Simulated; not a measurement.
# CdCrF6, r2SCAN with spin-orbit coupling: a self-consistent calculation at fixed positions

Program: an electronic-structure code (development build), plane waves with its own PAW datasets. The cell matches entry 1525283 of the Crystallography Open Database, at 1.021 times its volume per atom.

## Input

Lengths are in Å, energies in eV and positions fractional. Keys for the starting density, mixing and convergence are left out.

```yaml
crystal:
  lattice:
    - [2.588151, 4.482808, 0.0]
    - [-2.588151, 4.482808, 0.0]
    - [0.0, -2.988539, 4.724806]
  atoms:
    - { symbol: Cd, position: [0.5, 0.5, 0.5] }
    - { symbol: Cr, position: [0.0, 0.0, 0.0] }
    - { symbol: F, position: [0.22, 0.63, 0.775] }
    - { symbol: F, position: [0.925, 0.22, 0.775] }
    - { symbol: F, position: [0.63, 0.925, 0.775] }
    - { symbol: F, position: [0.78, 0.37, 0.225] }
    - { symbol: F, position: [0.075, 0.78, 0.225] }
    - { symbol: F, position: [0.37, 0.075, 0.225] }
kpoints:
  mp_grid: { grid: [4, 4, 4], shift: [0.0, 0.0, 0.0] }
magnetization:
  noncollinear: true
  spin_orbit: true
scf:
  occupations: { method: fermi_dirac }
hamiltonian:
  pseudopotentials: { kind: paw_fr }
  xc: r2scan
basis:
  ecutwfc: 500
```

## Result

- Free energy: -16502.3914 eV per cell, -2062.7989 eV per atom (its zero depends on the PAW datasets)
- Energy extrapolated to zero smearing: -16502.2113 eV per cell
- Valence electrons: 76
- k-points at the start of the run: 64 (the crystal's symmetry wasn't imposed)
- Spin: spinor wavefunctions, with every site's spin moment under 0.01 μB

Electrons near each atom are the smooth valence density's integral over a sphere (radii in Å: Cd 1.40, Cr 1.40, F 0.96). The spheres may overlap, only waves up to 11 Å⁻¹ are summed, and the values aren't ionic charges.

| Atom | Electrons |
|---|---|
| Cd 1 | 18.50 |
| Cr 2 | 14.70 |
| F 3 | 6.72 |
| F 4 | 6.72 |
| F 5 | 6.72 |
| F 6 | 6.72 |
| F 7 | 6.72 |
| F 8 | 6.72 |

Long-wave Fourier components of the smooth valence density, as its integral over the cell times exp(-iG·r), in electrons:

| h k l | d, Å | Re | Im |
|---|---|---|---|
| 0 0 1 | 4.725 | 0.78 | 0.00 |
| 0 1 0 | 4.274 | -0.17 | 0.00 |
| 1 0 0 | 4.274 | -0.17 | 0.00 |
| 1 1 -1 | 4.274 | -0.17 | 0.00 |
| 0 1 -1 | 3.789 | 28.5 | 0.00 |
| 1 0 -1 | 3.789 | 28.5 | 0.00 |
| 1 1 0 | 3.789 | 28.5 | 0.00 |
| 0 1 1 | 2.780 | 20.0 | 0.00 |
| 1 0 1 | 2.780 | 20.0 | 0.00 |
| 1 1 -2 | 2.780 | 20.0 | 0.00 |
| 1 -1 0 | 2.588 | 6.33 | 0.00 |
| 1 2 -1 | 2.588 | 6.33 | 0.00 |
| 2 1 -1 | 2.588 | 6.33 | 0.00 |
| 0 1 -2 | 2.396 | -6.61 | 0.00 |

A later search on this cell and these settings reached a state 183 meV per atom lower, so the state above isn't the ground state.
